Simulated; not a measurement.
# SBi2O2, HSE06: a self-consistent calculation at fixed positions

Program: an electronic-structure code (development build), plane waves with its own PAW datasets. The cell is a known structure type with other elements put in, at an estimated volume. It was generated, and needn't be a real material.

## Input

Lengths are in Å, energies in eV and positions fractional. Keys for the starting density, mixing and convergence are left out.

```yaml
crystal:
  lattice:
    - [0.0, 3.794321, 0.0]
    - [3.794321, 0.0, 0.0]
    - [1.897161, 1.897161, -5.954774]
  atoms:
    - { symbol: S, position: [0.0, 0.0, 0.0] }
    - { symbol: Bi, position: [0.353, 0.353, 0.294] }
    - { symbol: Bi, position: [0.647, 0.647, 0.706] }
    - { symbol: O, position: [0.5, 0.0, 0.0] }
    - { symbol: O, position: [0.0, 0.5, 0.0] }
kpoints:
  mp_grid: { grid: [3, 3, 2], shift: [0, 0, 0] }
magnetization:
  spin_polarized: false
scf:
  occupations: { method: fermi_dirac, width: 0.0328 }
hamiltonian:
  pseudopotentials: { kind: paw }
  xc: hse06
basis:
  ecutwfc: 420
```

## Result

The hybrid ran on the mesh above. Its free energy and density were then corrected to a 5×5×3 mesh, by adding the change that a PBE run showed between the two meshes.

- Free energy: -26830.6224 eV per cell, -5366.1245 eV per atom (its zero depends on the PAW datasets)
- Valence electrons: 48
- k-points at the start of the run: 8
- Spin: not polarised

Electrons near each atom are the smooth valence density's integral over a sphere (radii in Å: S 1.32, Bi 1.40, O 0.95). The spheres may overlap, only waves up to 11 Å⁻¹ are summed, and the values aren't ionic charges.

| Atom | Electrons |
|---|---|
| S 1 | 5.80 |
| Bi 2 | 12.60 |
| Bi 3 | 12.60 |
| O 4 | 5.73 |
| O 5 | 5.73 |

Long-wave Fourier components of the smooth valence density, as the integral over the cell of the density times exp(-iG·r), in electrons:

| h k l | d, Å | Re | Im |
|---|---|---|---|
| 0 0 1 | 5.955 | 9.02 | 0.00 |
| 0 1 0 | 3.615 | -7.92 | 0.00 |
| 0 1 1 | 3.615 | -7.91 | 0.00 |
| 1 0 0 | 3.615 | -7.92 | 0.00 |
| 1 0 1 | 3.615 | -7.91 | 0.00 |
| 0 0 2 | 2.977 | -2.18 | 0.00 |
| 0 1 2 | 2.743 | 15.2 | 0.00 |
| 0 1 -1 | 2.743 | 15.2 | 0.00 |
| 1 0 2 | 2.743 | 15.2 | 0.00 |
| 1 0 -1 | 2.743 | 15.2 | 0.00 |
| 1 1 1 | 2.683 | 7.64 | 0.00 |
| 1 -1 0 | 2.683 | 7.63 | 0.00 |
| 1 1 0 | 2.446 | -9.20 | 0.00 |
| 1 1 2 | 2.446 | -9.18 | 0.00 |

This state isn't known to be the ground state.
